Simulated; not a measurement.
# RhAl2W, LDA: a self-consistent calculation at fixed positions

Program: an electronic-structure code (development build), plane waves with its own PAW datasets. The cell is a known structure type with other elements put in, then strained and with its atoms displaced. It was generated, and needn't be a real material.

## Input

Lengths are in Å, energies in eV and positions fractional. Keys for the starting density, mixing and convergence are left out.

```yaml
crystal:
  lattice:
    - [-0.043203, 3.041399, 3.17675]
    - [3.033609, 0.00941, 3.124137]
    - [3.077063, 3.03224, -0.034044]
  atoms:
    - { symbol: Rh, position: [0.536973, 0.491339, 0.53203] }
    - { symbol: Al, position: [0.303241, 0.256062, 0.241818] }
    - { symbol: Al, position: [0.811885, 0.763612, 0.686025] }
    - { symbol: W, position: [0.955379, 0.904391, 0.062111] }
kpoints:
  mp_grid: { grid: [5, 5, 5], shift: [0.0, 0.0, 0.5] }
magnetization:
  spin_polarized: false
scf:
  occupations: { method: fermi_dirac }
  lower_state_search: "off"
hamiltonian:
  pseudopotentials: { kind: paw }
  xc: lda
basis:
  ecutwfc: 420
```

## Result

- Free energy: -17433.1133 eV per cell, -4358.2783 eV per atom (its zero depends on the PAW datasets)
- Energy extrapolated to zero smearing: -17433.0582 eV per cell
- Valence electrons: 37
- k-points at the start of the run: 63
- Spin: not polarised

Electrons near each atom are the smooth valence density's integral over a sphere (radii in Å: Rh 1.40, Al 1.40, W 1.40). The spheres may overlap, only waves up to 11 Å⁻¹ are summed, and the values aren't ionic charges.

| Atom | Electrons |
|---|---|
| Rh 1 | 16.48 |
| Al 2 | 2.75 |
| Al 3 | 2.84 |
| W 4 | 12.89 |

Long-wave Fourier components of the smooth valence density, as its integral over the cell times exp(-iG·r), in electrons:

| h k l | d, Å | Re | Im |
|---|---|---|---|
| 1 0 0 | 3.608 | -3.33 | 5.35 |
| 0 0 1 | 3.594 | -4.15 | -1.08 |
| 1 1 1 | 3.543 | -3.30 | 8.67 |
| 0 1 0 | 3.529 | -4.86 | 4.36 |
| 1 1 0 | 3.167 | 14.8 | 4.89 |
| 0 1 1 | 3.076 | 17.1 | -0.23 |
| 1 0 1 | 3.032 | 16.1 | -5.24 |
| 1 0 -1 | 2.238 | 11.5 | 2.73 |
| 2 1 1 | 2.197 | 9.49 | -1.08 |
| 0 1 -1 | 2.183 | 9.66 | 5.71 |
| 1 2 1 | 2.176 | 9.10 | 1.68 |
| 1 1 2 | 2.160 | 10.5 | -3.62 |
| 1 -1 0 | 2.159 | 11.2 | -3.46 |
| 2 1 0 | 1.915 | -4.19 | 5.81 |

This state isn't known to be the ground state.
